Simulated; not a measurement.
# YRe2, PBE: a self-consistent calculation at fixed positions

Program: an electronic-structure code (development build), plane waves with its own PAW datasets. The cell is a known structure type with other elements put in, at an estimated volume. It was generated, and needn't be a real material.

## Input

Lengths are in Å, energies in eV and positions fractional. Keys for the starting density, mixing and convergence are left out.

```yaml
crystal:
  lattice:
    - [0.0, 3.081053, 3.081053]
    - [3.081053, 0.0, 3.081053]
    - [3.081053, 3.081053, 0.0]
  atoms:
    - { symbol: "Y", position: [0.0, 0.0, 0.0] }
    - { symbol: Re, position: [0.25, 0.25, 0.25] }
    - { symbol: Re, position: [0.75, 0.75, 0.75] }
kpoints:
  mp_grid: { grid: [5, 5, 5], shift: [0.0, 0.0, 0.0] }
magnetization:
  spin_polarized: false
scf:
  occupations: { method: fermi_dirac }
  lower_state_search: "off"
hamiltonian:
  pseudopotentials: { kind: paw }
  xc: pbe
basis:
  ecutwfc: 420
```

## Result

- Free energy: -25578.4802 eV per cell, -8526.1601 eV per atom (its zero depends on the PAW datasets)
- Energy extrapolated to zero smearing: -25578.3741 eV per cell
- Valence electrons: 41
- k-points at the start of the run: 10
- Spin: not polarised

Electrons near each atom are the smooth valence density's integral over a sphere (radii in Å: Y 1.40, Re 1.40). The spheres may overlap, only waves up to 11 Å⁻¹ are summed, and the values aren't ionic charges.

| Atom | Electrons |
|---|---|
| Y 1 | 9.86 |
| Re 2 | 13.62 |
| Re 3 | 13.62 |

Long-wave Fourier components of the smooth valence density, as its integral over the cell times exp(-iG·r), in electrons:

| h k l | d, Å | Re | Im |
|---|---|---|---|
| 1 1 1 | 3.558 | 6.38 | 0.00 |
| 0 0 1 | 3.558 | 6.38 | 0.00 |
| 0 1 0 | 3.558 | 6.38 | 0.00 |
| 1 0 0 | 3.558 | 6.38 | 0.00 |
| 0 1 1 | 3.081 | -11.3 | 0.00 |
| 1 0 1 | 3.081 | -11.3 | 0.00 |
| 1 1 0 | 3.081 | -11.3 | 0.00 |
| 1 1 2 | 2.179 | 14.0 | 0.00 |
| 1 2 1 | 2.179 | 14.0 | 0.00 |
| 1 -1 0 | 2.179 | 14.0 | 0.00 |
| 2 1 1 | 2.179 | 14.0 | 0.00 |
| 0 1 -1 | 2.179 | 14.0 | 0.00 |
| 1 0 -1 | 2.179 | 14.0 | 0.00 |
| 0 1 2 | 1.858 | 2.30 | 0.00 |

This state isn't known to be the ground state.
